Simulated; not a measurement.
# Mg2Pb2Li4, a composed functional: a self-consistent calculation at fixed positions

Program: an electronic-structure code (development build), plane waves with its own PAW datasets. The cell is strained, with displaced atoms. It was generated, and needn't be a real material.

## Input

Lengths are in Å, energies in eV and positions fractional. Keys for the starting density, mixing and convergence are left out.

```yaml
crystal:
  lattice:
    - [-3.395139, -0.100993, 3.446067]
    - [3.439888, 0.068157, 3.490816]
    - [0.169149, 6.782477, -0.032836]
  atoms:
    - { symbol: Mg, position: [0.957111, 0.977911, 0.052164] }
    - { symbol: Mg, position: [0.542871, 0.504603, 0.511835] }
    - { symbol: Pb, position: [0.99251, 0.997422, 0.463288] }
    - { symbol: Pb, position: [0.5543, 0.506932, 0.009198] }
    - { symbol: Li, position: [0.018654, 0.480655, 0.241656] }
    - { symbol: Li, position: [0.538009, 0.998786, 0.731227] }
    - { symbol: Li, position: [0.946344, 0.516549, 0.75236] }
    - { symbol: Li, position: [0.427317, 0.993409, 0.265285] }
kpoints:
  mp_grid: { grid: [4, 4, 3], shift: [0.5, 0.0, 0.5] }
magnetization:
  spin_polarized: false
scf:
  occupations: { method: fermi_dirac }
  lower_state_search: "off"
hamiltonian:
  pseudopotentials: { kind: paw }
  xc: { exchange: r2scan, correlation: pbe }
basis:
  ecutwfc: 500
```

## Result

- Free energy: -28512.8458 eV per cell, -3564.1057 eV per atom (its zero depends on the PAW datasets)
- Energy extrapolated to zero smearing: -28512.8143 eV per cell
- Valence electrons: 60
- k-points at the start of the run: 24
- Spin: not polarised

Electrons near each atom are the smooth valence density's integral over a sphere (radii in Å: Mg 1.40, Pb 1.40, Li 1.40). The spheres may overlap, only waves up to 11 Å⁻¹ are summed, and the values aren't ionic charges.

| Atom | Electrons |
|---|---|
| Mg 1 | 8.87 |
| Mg 2 | 8.77 |
| Pb 3 | 12.18 |
| Pb 4 | 12.14 |
| Li 5 | 2.80 |
| Li 6 | 2.62 |
| Li 7 | 2.69 |
| Li 8 | 2.81 |

Long-wave Fourier components of the smooth valence density, as the integral over the cell of the density times exp(-iG·r), in electrons:

| h k l | d, Å | Re | Im |
|---|---|---|---|
| 0 0 1 | 6.776 | -0.54 | -5.76 |
| 0 1 0 | 4.899 | -0.05 | 2.15 |
| 1 0 0 | 4.834 | 0.78 | 8.64 |
| 0 1 1 | 4.025 | -4.56 | -3.75 |
| 1 0 -1 | 4.016 | -1.53 | 7.76 |
| 0 1 -1 | 3.917 | -4.27 | 5.81 |
| 1 0 1 | 3.859 | -4.48 | -2.29 |
| 1 1 0 | 3.468 | 23.0 | -2.91 |
| 1 -1 0 | 3.414 | 23.9 | -3.76 |
| 0 0 2 | 3.388 | 21.4 | -3.12 |
| 1 -1 -1 | 3.112 | -0.49 | 4.08 |
| 1 1 -1 | 3.100 | -0.84 | 5.39 |
| 1 1 1 | 3.075 | -0.61 | -2.43 |
| 1 -1 1 | 2.990 | 0.28 | -3.67 |

This state isn't known to be the ground state.
